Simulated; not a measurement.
# PSiN4, r2SCAN: a self-consistent calculation at fixed positions

Program: an electronic-structure code (development build), plane waves with its own PAW datasets. The cell is a known structure type with other elements put in, at an estimated volume. It was generated, and needn't be a real material.

## Input

Lengths are in Å, energies in eV and positions fractional. Keys for the starting density, mixing and convergence are left out.

```yaml
crystal:
  lattice:
    - [0.0, 4.624308, 0.0]
    - [4.624308, 0.0, 0.0]
    - [2.312154, 2.312154, -3.544022]
  atoms:
    - { symbol: P, position: [0.0, 0.0, 0.0] }
    - { symbol: Si, position: [0.75, 0.25, 0.5] }
    - { symbol: "N", position: [0.391, 0.269, 0.738] }
    - { symbol: "N", position: [0.731, 0.129, 0.262] }
    - { symbol: "N", position: [0.871, 0.993, 0.738] }
    - { symbol: "N", position: [0.007, 0.609, 0.262] }
kpoints:
  mp_grid: { grid: [5, 5, 5], shift: [0.0, 0.0, 0.0] }
magnetization:
  spin_polarized: false
scf:
  occupations: { method: fermi_dirac }
  lower_state_search: "off"
hamiltonian:
  pseudopotentials: { kind: paw }
  xc: r2scan
basis:
  ecutwfc: 500
```

## Result

- Free energy: -2932.9036 eV per cell, -488.8173 eV per atom (its zero depends on the PAW datasets)
- Energy extrapolated to zero smearing: -2932.8074 eV per cell
- Valence electrons: 29
- k-points at the start of the run: 21
- Spin: not polarised

Electrons near each atom are the smooth valence density's integral over a sphere (radii in Å: P 1.39, Si 1.40, N 1.02). The spheres may overlap, only waves up to 11 Å⁻¹ are summed, and the values aren't ionic charges.

| Atom | Electrons |
|---|---|
| P 1 | 7.50 |
| Si 2 | 8.40 |
| N 3 | 5.22 |
| N 4 | 5.22 |
| N 5 | 5.22 |
| N 6 | 5.22 |

Long-wave Fourier components of the smooth valence density, as its integral over the cell times exp(-iG·r), in electrons:

| h k l | d, Å | Re | Im |
|---|---|---|---|
| 0 1 0 | 3.873 | 5.56 | -5.91 |
| 0 1 1 | 3.873 | 5.56 | 5.91 |
| 1 0 0 | 3.873 | 5.56 | 5.91 |
| 1 0 1 | 3.873 | 5.56 | -5.91 |
| 0 0 1 | 3.544 | -0.56 | 0.00 |
| 1 1 1 | 3.270 | -0.05 | 0.00 |
| 1 -1 0 | 3.270 | -0.05 | 0.00 |
| 1 1 0 | 2.403 | 1.40 | 8.44 |
| 1 1 2 | 2.403 | 1.40 | -8.44 |
| 1 -1 1 | 2.403 | 1.40 | 8.44 |
| 1 -1 -1 | 2.403 | 1.40 | -8.44 |
| 0 2 1 | 2.312 | -4.81 | 0.00 |
| 2 0 1 | 2.312 | -4.81 | 0.00 |
| 0 1 2 | 2.104 | -1.66 | 1.82 |

This state isn't known to be the ground state.
